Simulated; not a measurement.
# Th2Pt4Si4, r2SCAN: a self-consistent calculation at fixed positions

Program: an electronic-structure code (development build), plane waves with its own PAW datasets. The cell is a known structure type with other elements put in, then strained and with its atoms displaced. It was generated, and needn't be a real material.

## Input

Lengths are in Å, energies in eV and positions fractional. Keys for the starting density, mixing and convergence are left out.

```yaml
crystal:
  lattice:
    - [4.271388, 0.002604, -0.030544]
    - [0.002604, 4.329735, 0.02832]
    - [-0.070521, 0.065386, 10.005508]
  atoms:
    - { symbol: Th, position: [0.969561, 0.484832, 0.24983] }
    - { symbol: Th, position: [0.522264, 0.967173, 0.764724] }
    - { symbol: Pt, position: [0.986421, 0.981599, 0.020119] }
    - { symbol: Pt, position: [0.481319, 0.487306, 0.005129] }
    - { symbol: Pt, position: [0.00765, 0.472848, 0.592971] }
    - { symbol: Pt, position: [0.521718, 0.965628, 0.378876] }
    - { symbol: Si, position: [0.006674, 0.550919, 0.854088] }
    - { symbol: Si, position: [0.570502, 0.063285, 0.139127] }
    - { symbol: Si, position: [0.965135, 0.017873, 0.503426] }
    - { symbol: Si, position: [0.481117, 0.468851, 0.500263] }
kpoints:
  mp_grid: { grid: [4, 4, 2], shift: [0.5, 0.5, 0.5] }
magnetization:
  spin_polarized: false
scf:
  occupations: { method: gaussian, width: 0.0106 }
  lower_state_search: "off"
hamiltonian:
  pseudopotentials: { kind: paw }
  xc: r2scan
basis:
  ecutwfc: 500
```

## Result

- Free energy: -79201.5883 eV per cell, -7920.1588 eV per atom (its zero depends on the PAW datasets)
- Energy extrapolated to zero smearing: -79201.5877 eV per cell
- Valence electrons: 112
- k-points at the start of the run: 16
- Spin: not polarised

Electrons near each atom are the smooth valence density's integral over a sphere (radii in Å: Th 1.40, Pt 1.40, Si 1.40). The spheres may overlap, only waves up to 11 Å⁻¹ are summed, and the values aren't ionic charges.

| Atom | Electrons |
|---|---|
| Th 1 | 8.53 |
| Th 2 | 8.47 |
| Pt 3 | 17.25 |
| Pt 4 | 17.19 |
| Pt 5 | 17.54 |
| Pt 6 | 17.39 |
| Si 7 | 3.51 |
| Si 8 | 4.17 |
| Si 9 | 4.06 |
| Si 10 | 3.91 |

Long-wave Fourier components of the smooth valence density, as its integral over the cell times exp(-iG·r), in electrons:

| h k l | d, Å | Re | Im |
|---|---|---|---|
| 0 0 1 | 10.004 | 5.78 | -4.98 |
| 0 0 2 | 5.002 | 24.5 | -2.27 |
| 0 1 0 | 4.330 | -0.36 | 1.02 |
| 1 0 0 | 4.271 | 0.32 | 4.06 |
| 0 1 1 | 3.992 | 2.40 | -7.70 |
| 0 1 -1 | 3.954 | 1.42 | 9.47 |
| 1 0 -1 | 3.948 | -4.79 | -7.27 |
| 1 0 1 | 3.908 | 0.67 | 5.67 |
| 0 0 3 | 3.335 | 26.1 | -2.79 |
| 0 1 2 | 3.295 | -9.42 | 17.1 |
| 1 0 -2 | 3.271 | 4.94 | 21.0 |
| 0 1 -2 | 3.253 | 1.15 | -19.4 |
| 1 0 2 | 3.225 | 2.03 | -24.7 |
| 1 1 0 | 3.043 | -7.23 | 2.62 |

This state isn't known to be the ground state.
